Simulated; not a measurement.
# SLu, BLYP: a self-consistent calculation at fixed positions

Program: an electronic-structure code (development build), plane waves with its own PAW datasets. The cell is a known structure type with other elements put in, then strained and with its atoms displaced. It was generated, and needn't be a real material.

## Input

Lengths are in Å, energies in eV and positions fractional. Keys for the starting density, mixing and convergence are left out.

```yaml
crystal:
  lattice:
    - [0.065241, 2.580273, 2.679285]
    - [2.698559, 0.012343, 2.732183]
    - [2.683667, 2.618279, 0.027235]
  atoms:
    - { symbol: S, position: [0.414696, 0.539407, 0.559231] }
    - { symbol: Lu, position: [0.993283, 0.945936, 0.023955] }
kpoints:
  mp_grid: { grid: [6, 6, 6], shift: [0.5, 0.5, 0.5] }
magnetization:
  spin_polarized: false
scf:
  occupations: { method: gaussian, width: 0.0141 }
  lower_state_search: "off"
hamiltonian:
  pseudopotentials: { kind: paw }
  xc: blyp
basis:
  ecutwfc: 420
```

## Result

- Free energy: -15665.3090 eV per cell, -7832.6545 eV per atom (its zero depends on the PAW datasets)
- Energy extrapolated to zero smearing: -15665.3089 eV per cell
- Valence electrons: 31
- k-points at the start of the run: 108
- Spin: not polarised

Electrons near each atom are the smooth valence density's integral over a sphere (radii in Å: S 1.32, Lu 1.40). The spheres may overlap, only waves up to 11 Å⁻¹ are summed, and the values aren't ionic charges.

| Atom | Electrons |
|---|---|
| S 1 | 5.75 |
| Lu 2 | 23.25 |

Long-wave Fourier components of the smooth valence density, as the integral over the cell of the density times exp(-iG·r), in electrons:

| h k l | d, Å | Re | Im |
|---|---|---|---|
| 1 1 1 | 3.096 | 14.2 | 4.29 |
| 0 1 0 | 3.076 | 13.8 | 6.57 |
| 0 0 1 | 3.056 | 14.6 | -1.58 |
| 1 0 0 | 2.997 | 14.9 | -0.69 |
| 1 1 0 | 2.691 | 17.1 | 6.64 |
| 0 1 1 | 2.657 | 17.4 | 1.77 |
| 1 0 1 | 2.593 | 17.6 | -1.37 |
| 1 2 1 | 1.920 | 10.7 | 6.22 |
| 0 1 -1 | 1.877 | 10.9 | 5.57 |
| 1 1 2 | 1.874 | 12.1 | 0.66 |
| 1 0 -1 | 1.863 | 11.7 | 2.69 |
| 2 1 1 | 1.858 | 11.6 | 3.38 |
| 1 -1 0 | 1.838 | 11.3 | -2.94 |
| 1 2 0 | 1.630 | 7.19 | 6.48 |

This state isn't known to be the ground state.
